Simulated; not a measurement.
# Zr2, PBE: a self-consistent calculation at fixed positions

Program: an electronic-structure code (development build), plane waves with its own PAW datasets. The cell is a crystal's, with a point defect. It was generated, and needn't be a real material.

## Input

Lengths are in Å, energies in eV and positions fractional. Keys for the starting density, mixing and convergence are left out.

```yaml
crystal:
  lattice:
    - [0.044767, 3.204734, 0.062061]
    - [3.227474, 0.044767, -0.002305]
    - [1.64017, 1.515752, -5.619219]
  atoms:
    - { symbol: Zr, position: [0.358905, 0.350474, 0.322756] }
    - { symbol: Zr, position: [0.663522, 0.668618, 0.674581] }
kpoints:
  mp_grid: { grid: [6, 6, 3], shift: [0.5, 0.0, 0.0] }
magnetization:
  spin_polarized: false
scf:
  occupations: { method: fermi_dirac }
  lower_state_search: "off"
hamiltonian:
  pseudopotentials: { kind: paw }
  xc: pbe
basis:
  ecutwfc: 420
```

## Result

- Free energy: -8366.8755 eV per cell, -4183.4377 eV per atom (its zero depends on the PAW datasets)
- Energy extrapolated to zero smearing: -8366.8570 eV per cell
- Valence electrons: 24
- k-points at the start of the run: 54
- Spin: not polarised

Electrons near each atom are the smooth valence density's integral over a sphere (radii in Å: Zr 1.40). The spheres may overlap, only waves up to 11 Å⁻¹ are summed, and the values aren't ionic charges.

| Atom | Electrons |
|---|---|
| Zr 1 | 10.02 |
| Zr 2 | 10.02 |

Long-wave Fourier components of the smooth valence density, as its integral over the cell times exp(-iG·r), in electrons:

| h k l | d, Å | Re | Im |
|---|---|---|---|
| 0 0 1 | 5.646 | -8.71 | -0.07 |
| 1 0 0 | 3.112 | -6.92 | 0.49 |
| 0 1 1 | 3.104 | -6.08 | 0.31 |
| 0 1 0 | 3.100 | -6.46 | 0.39 |
| 1 0 1 | 3.050 | -5.49 | 0.34 |
| 0 0 2 | 2.823 | -6.23 | -0.10 |
| 1 0 -1 | 2.487 | 9.09 | -0.72 |
| 0 1 2 | 2.452 | 8.98 | -0.39 |
| 0 1 -1 | 2.447 | 8.92 | -0.61 |
| 1 0 2 | 2.394 | 8.65 | -0.47 |
| 1 1 1 | 2.305 | 8.18 | -1.00 |
| 1 -1 0 | 2.242 | 7.90 | -0.08 |
| 1 1 0 | 2.154 | -2.61 | 0.34 |
| 1 1 2 | 2.115 | -3.48 | 0.40 |

This state isn't known to be the ground state.
